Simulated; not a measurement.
# LiPt, PBE: a self-consistent calculation at fixed positions

Program: an electronic-structure code (development build), plane waves with its own PAW datasets. The cell matches entry 1523302 of the Crystallography Open Database, at 0.995 times its volume per atom.

## Input

Lengths are in Å, energies in eV and positions fractional. Keys for the starting density, mixing and convergence are left out.

```yaml
crystal:
  lattice:
    - [2.72373364, 0.0, 0.0]
    - [-1.36186682, 2.35882522, 0.0]
    - [0.0, 0.0, 4.2193909]
  atoms:
    - { symbol: Li, position: [0.3333, 0.6667, 0.5] }
    - { symbol: Pt, position: [0.0, 0.0, 0.0] }
kpoints:
  mp_grid: { grid: [7, 7, 4], shift: [0.0, 0.0, 0.0] }
magnetization:
  spin_polarized: false
scf:
  occupations: { method: gaussian, width: 0.0211 }
  lower_state_search: "off"
hamiltonian:
  pseudopotentials: { kind: paw }
  xc: pbe
basis:
  ecutwfc: 420
```

## Result

- Free energy: -12728.8732 eV per cell, -6364.4366 eV per atom (its zero depends on the PAW datasets)
- Energy extrapolated to zero smearing: -12728.8723 eV per cell
- Valence electrons: 21
- k-points at the start of the run: 48
- Spin: not polarised

Electrons near each atom are the smooth valence density's integral over a sphere (radii in Å: Li 1.40, Pt 1.40). The spheres may overlap, only waves up to 11 Å⁻¹ are summed, and the values aren't ionic charges.

| Atom | Electrons |
|---|---|
| Li 1 | 3.13 |
| Pt 2 | 17.09 |

Long-wave Fourier components of the smooth valence density, as its integral over the cell times exp(-iG·r), in electrons:

| h k l | d, Å | Re | Im |
|---|---|---|---|
| 0 0 1 | 4.219 | 11.6 | 0.00 |
| 1 0 0 | 2.359 | 7.41 | -1.43 |
| 0 1 0 | 2.359 | 7.41 | 1.43 |
| 1 -1 0 | 2.359 | 7.41 | 1.43 |
| 0 0 2 | 2.110 | 8.27 | 0.00 |
| 0 1 1 | 2.059 | 7.44 | -1.32 |
| 0 1 -1 | 2.059 | 7.44 | -1.32 |
| 1 0 1 | 2.059 | 7.44 | 1.32 |
| 1 0 -1 | 2.059 | 7.44 | 1.32 |
| 1 -1 1 | 2.059 | 7.44 | -1.32 |
| 1 -1 -1 | 2.059 | 7.44 | -1.32 |
| 0 1 2 | 1.573 | 3.13 | 1.11 |
| 0 1 -2 | 1.573 | 3.13 | 1.11 |
| 1 0 2 | 1.573 | 3.13 | -1.11 |

This state isn't known to be the ground state.
